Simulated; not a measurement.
# Br6C2H2, PBE: a self-consistent calculation at fixed positions

Program: an electronic-structure code (development build), plane waves with its own PAW datasets. The cell is strained, with displaced atoms. It was generated, and needn't be a real material.

## Input

Lengths are in Å, energies in eV and positions fractional. Keys for the starting density, mixing and convergence are left out.

```yaml
crystal:
  lattice:
    - [6.122981, 0.024697, 0.016288]
    - [-3.040102, 5.282019, -0.024939]
    - [0.018453, -0.021972, 6.993334]
  atoms:
    - { symbol: Br, position: [0.69412, 0.633698, 0.996855] }
    - { symbol: Br, position: [0.06782, 0.698573, 0.505688] }
    - { symbol: Br, position: [0.366493, 0.049617, 0.009169] }
    - { symbol: Br, position: [0.306543, 0.367609, 0.508177] }
    - { symbol: Br, position: [0.938353, 0.302984, 0.003428] }
    - { symbol: Br, position: [0.620423, 0.935687, 0.494664] }
    - { symbol: C, position: [0.66618, 0.332304, 0.074733] }
    - { symbol: C, position: [0.340766, 0.669228, 0.570764] }
    - { symbol: H, position: [0.662098, 0.335617, 0.229208] }
    - { symbol: H, position: [0.338704, 0.674316, 0.730429] }
kpoints:
  mp_grid: { grid: [4, 4, 3], shift: [0.0, 0.5, 0.5] }
magnetization:
  spin_polarized: false
scf:
  occupations: { method: gaussian, width: 0.0106 }
  lower_state_search: "off"
hamiltonian:
  pseudopotentials: { kind: paw }
  xc: pbe
basis:
  ecutwfc: 420
```

## Result

- Free energy: -17230.7558 eV per cell, -1723.0756 eV per atom (its zero depends on the PAW datasets)
- Energy extrapolated to zero smearing: -17230.7558 eV per cell
- Valence electrons: 52
- k-points at the start of the run: 24
- Spin: not polarised

Electrons near each atom are the smooth valence density's integral over a sphere (radii in Å: Br 1.40, C 1.06, H 0.66). The spheres may overlap, only waves up to 11 Å⁻¹ are summed, and the values aren't ionic charges.

| Atom | Electrons |
|---|---|
| Br 1 | 6.30 |
| Br 2 | 6.35 |
| Br 3 | 6.30 |
| Br 4 | 6.38 |
| Br 5 | 6.33 |
| Br 6 | 6.44 |
| C 7 | 4.37 |
| C 8 | 4.51 |
| H 9 | 0.89 |
| H 10 | 0.85 |

Long-wave Fourier components of the smooth valence density, as its integral over the cell times exp(-iG·r), in electrons:

| h k l | d, Å | Re | Im |
|---|---|---|---|
| 0 0 1 | 6.993 | -0.03 | -0.11 |
| 1 0 0 | 5.319 | -5.56 | -0.42 |
| 0 1 0 | 5.294 | -4.57 | 0.55 |
| 1 -1 0 | 5.282 | -5.48 | 0.16 |
| 1 0 1 | 4.237 | 4.00 | 10.3 |
| 0 1 -1 | 4.234 | 3.76 | -9.09 |
| 1 0 -1 | 4.231 | -3.10 | 9.87 |
| 1 -1 1 | 4.231 | -3.43 | -9.09 |
| 0 1 1 | 4.208 | -3.51 | -10.1 |
| 1 -1 -1 | 4.199 | 3.45 | -9.90 |
| 0 0 2 | 3.497 | 22.8 | -5.50 |
| 1 1 0 | 3.069 | -1.82 | -0.65 |
| 2 -1 0 | 3.061 | -1.60 | -0.05 |
| 1 -2 0 | 3.047 | -2.65 | 0.05 |

This state isn't known to be the ground state.
